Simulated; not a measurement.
# Al2Ni2, PBE: a self-consistent calculation at fixed positions

Program: an electronic-structure code (development build), plane waves with its own PAW datasets. The cell is a known structure type with other elements put in, at an estimated volume, with no exact symmetry. It was generated, and needn't be a real material.

## Input

Lengths are in Å, energies in eV and positions fractional. Keys for the starting density, mixing and convergence are left out.

```yaml
crystal:
  lattice:
    - [5.750539, -0.046729, 0.015483]
    - [-0.023364, 2.885642, -0.010994]
    - [0.007742, -0.010994, 2.897242]
  atoms:
    - { symbol: Al, position: [0.004218, 0.929334, 0.097477] }
    - { symbol: Al, position: [0.51181, 0.940519, 0.970161] }
    - { symbol: Ni, position: [0.217572, 0.524633, 0.488476], spin: 1.17, spin_axis: [0.91884, -0.39394, 0.02336] }
    - { symbol: Ni, position: [0.755952, 0.513423, 0.486694], spin: 1.17, spin_axis: [0.71313, -0.63934, 0.28756] }
kpoints:
  mp_grid: { grid: [3, 6, 6], shift: [0.0, 0.5, 0.5] }
magnetization:
  noncollinear: true
  spin_orbit: false
scf:
  occupations: { method: fermi_dirac, width: 0.0972 }
hamiltonian:
  pseudopotentials: { kind: paw }
  xc: pbe
basis:
  ecutwfc: 420
```

## Result

The moments were held by a constraint that the input above leaves out: spin_locking {"lock_directions": true}.

- Free energy: -12756.0053 eV per cell, -3189.0013 eV per atom (its zero depends on the PAW datasets)
- Energy extrapolated to zero smearing: -12755.9863 eV per cell
- Valence electrons: 42
- k-points at the start of the run: 54
- Spin: spinor wavefunctions, with every site's spin moment under 0.01 μB

Electrons near each atom are the smooth valence density's integral over a sphere (radii in Å: Al 1.40, Ni 1.38). The spheres may overlap, only waves up to 11 Å⁻¹ are summed, and the values aren't ionic charges.

| Atom | Electrons |
|---|---|
| Al 1 | 3.03 |
| Al 2 | 2.43 |
| Ni 3 | 18.03 |
| Ni 4 | 18.05 |

Long-wave Fourier components of the smooth valence density, as its integral over the cell times exp(-iG·r), in electrons:

| h k l | d, Å | Re | Im |
|---|---|---|---|
| 1 0 0 | 5.750 | 4.01 | 0.43 |
| 0 0 1 | 2.897 | -26.0 | -2.35 |
| 0 1 0 | 2.885 | -25.8 | 3.68 |
| 2 0 0 | 2.875 | -24.7 | -4.45 |
| 1 -1 0 | 2.596 | -3.84 | -0.82 |
| 1 0 1 | 2.593 | -2.92 | -0.67 |
| 1 0 -1 | 2.582 | -3.20 | 0.21 |
| 1 1 0 | 2.562 | -2.14 | 0.12 |
| 2 -1 0 | 2.053 | 19.4 | 5.90 |
| 0 1 -1 | 2.052 | 20.7 | -4.32 |
| 2 0 1 | 2.046 | 19.8 | 5.07 |
| 0 1 1 | 2.037 | 20.9 | -0.93 |
| 2 0 -1 | 2.035 | 20.2 | 1.79 |
| 2 1 0 | 2.020 | 20.3 | 0.89 |
